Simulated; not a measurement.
# Fe2O4H2, PBE +U: a self-consistent calculation at fixed positions

Program: an electronic-structure code (development build), plane waves with its own PAW datasets. The cell is a known structure type with other elements put in, at an estimated volume. It was generated, and needn't be a real material.

## Input

Lengths are in Å, energies in eV and positions fractional. Keys for the starting density, mixing and convergence are left out.

```yaml
crystal:
  lattice:
    - [1.4515, 2.514069, 0.0]
    - [-1.4515, 2.514069, 0.0]
    - [0.0, 0.0, 8.953035]
  atoms:
    - { symbol: Fe, position: [0.0, 0.0, 0.0] }
    - { symbol: Fe, position: [0.0, 0.0, 0.5] }
    - { symbol: O, position: [0.33333, 0.33334, 0.1077] }
    - { symbol: O, position: [0.66666, 0.66667, 0.6077] }
    - { symbol: O, position: [0.33333, 0.33334, 0.3923] }
    - { symbol: O, position: [0.66667, 0.66667, 0.8923] }
    - { symbol: H, position: [0.33333, 0.33334, 0.25] }
    - { symbol: H, position: [0.66666, 0.66667, 0.75] }
kpoints:
  mp_grid: { grid: [7, 7, 2], shift: [0.0, 0.0, 0.5] }
magnetization:
  spin_polarized: false
scf:
  occupations: { method: gaussian, width: 0.0133 }
  lower_state_search: "off"
hamiltonian:
  pseudopotentials: { kind: paw }
  xc: pbe
  hubbard:
    projectors: all-electron-ortho-atomic
    sites: [{ species: Fe, l: d, u_eff: 6.69 }]
basis:
  ecutwfc: 420
```

## Result

- Free energy: -11251.1066 eV per cell, -1406.3883 eV per atom (its zero depends on the PAW datasets)
- Energy extrapolated to zero smearing: -11251.1062 eV per cell
- Valence electrons: 58
- k-points at the start of the run: 8
- Spin: not polarised

Electrons near each atom are the smooth valence density's integral over a sphere (radii in Å: Fe 1.40, O 0.95, H 0.66). The spheres may overlap, only waves up to 11 Å⁻¹ are summed, and the values aren't ionic charges.

| Atom | Electrons |
|---|---|
| Fe 1 | 16.78 |
| Fe 2 | 16.78 |
| O 3 | 5.77 |
| O 4 | 5.77 |
| O 5 | 5.77 |
| O 6 | 5.77 |
| H 7 | 0.70 |
| H 8 | 0.70 |

Eigenvalues of the Hubbard occupation matrices (for one spin):

- Fe 1 3d: 0.26 0.26 0.68 0.99 0.99
- Fe 2 3d: 0.26 0.26 0.68 0.99 0.99

Long-wave Fourier components of the smooth valence density, as the integral over the cell of the density times exp(-iG·r), in electrons:

| h k l | d, Å | Re | Im |
|---|---|---|---|
| 0 0 2 | 4.476 | 29.9 | 0.00 |
| 0 1 0 | 2.514 | 12.0 | 0.00 |
| 1 0 0 | 2.514 | 12.0 | 0.00 |
| 1 1 0 | 2.514 | 12.0 | 0.00 |
| 0 1 1 | 2.421 | -8.83 | 0.00 |
| 0 1 -1 | 2.421 | 8.83 | 0.00 |
| 1 0 1 | 2.421 | -8.83 | 0.00 |
| 1 0 -1 | 2.421 | 8.83 | 0.00 |
| 1 1 1 | 2.421 | 8.83 | 0.00 |
| 1 1 -1 | 2.421 | -8.83 | 0.00 |
| 0 0 4 | 2.238 | 6.63 | 0.00 |
| 0 1 2 | 2.192 | 17.1 | 0.00 |
| 0 1 -2 | 2.192 | 17.1 | 0.00 |
| 1 0 2 | 2.192 | 17.1 | 0.00 |

This state isn't known to be the ground state. Spin polarisation was switched off, and a magnetic state may lie much lower.
